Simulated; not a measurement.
# F6AsK, PBE0: a self-consistent calculation at fixed positions

Program: an electronic-structure code (development build), plane waves with its own PAW datasets. The cell is strained, with displaced atoms. It was generated, and needn't be a real material.

## Input

Lengths are in Å, energies in eV and positions fractional. Keys for the starting density, mixing and convergence are left out.

```yaml
crystal:
  lattice:
    - [3.774259, 1.970438, 2.412426]
    - [-3.799538, 2.053133, 2.378185]
    - [0.058976, -4.166321, 2.520929]
  atoms:
    - { symbol: F, position: [0.262532, 0.282524, 0.878088] }
    - { symbol: F, position: [0.942242, 0.260746, 0.263415] }
    - { symbol: F, position: [0.27849, 0.947043, 0.288992] }
    - { symbol: F, position: [0.085652, 0.734639, 0.74784] }
    - { symbol: F, position: [0.733454, 0.744631, 0.074866] }
    - { symbol: F, position: [0.710791, 0.071971, 0.747954] }
    - { symbol: As, position: [0.001539, 0.005001, 0.967525] }
    - { symbol: K, position: [0.53758, 0.525054, 0.496102] }
kpoints:
  mp_grid: { grid: [2, 2, 2], shift: [0, 0, 0] }
magnetization:
  spin_polarized: false
scf:
  occupations: { method: fermi_dirac, width: 0.0617 }
hamiltonian:
  pseudopotentials: { kind: paw }
  xc: pbe0
basis:
  ecutwfc: 420
```

## Result

The hybrid ran on the mesh above. Its free energy and density were then corrected to a 4×4×4 mesh, by adding the change that a PBE run showed between the two meshes.

- Free energy: -11246.9484 eV per cell, -1405.8686 eV per atom (its zero depends on the PAW datasets)
- Valence electrons: 66
- k-points at the start of the run: 8
- Spin: not polarised

Electrons near each atom are the smooth valence density's integral over a sphere (radii in Å: F 0.96, As 1.40, K 1.40). The spheres may overlap, only waves up to 11 Å⁻¹ are summed, and the values aren't ionic charges.

| Atom | Electrons |
|---|---|
| F 1 | 6.73 |
| F 2 | 6.71 |
| F 3 | 6.66 |
| F 4 | 6.76 |
| F 5 | 6.75 |
| F 6 | 6.73 |
| As 7 | 15.70 |
| K 8 | 7.82 |

Long-wave Fourier components of the smooth valence density, as its integral over the cell times exp(-iG·r), in electrons:

| h k l | d, Å | Re | Im |
|---|---|---|---|
| 0 0 1 | 4.811 | 13.0 | 3.84 |
| 0 1 0 | 4.798 | 14.6 | 0.10 |
| 1 0 0 | 4.779 | 12.9 | 0.35 |
| 1 -1 0 | 3.786 | 15.9 | 0.92 |
| 0 1 -1 | 3.650 | 14.3 | -1.37 |
| 1 0 -1 | 3.583 | 14.4 | -0.58 |
| 1 0 1 | 3.226 | 14.4 | 2.07 |
| 0 1 1 | 3.190 | 12.2 | 1.05 |
| 1 1 0 | 3.091 | 9.71 | -2.02 |
| 1 -1 1 | 3.009 | 14.2 | 3.49 |
| 1 -1 -1 | 2.943 | 13.7 | 0.89 |
| 1 1 -1 | 2.804 | 17.2 | 1.79 |
| 1 1 1 | 2.436 | -22.7 | 4.52 |
| 0 0 2 | 2.405 | -3.73 | 7.20 |

This state isn't known to be the ground state.
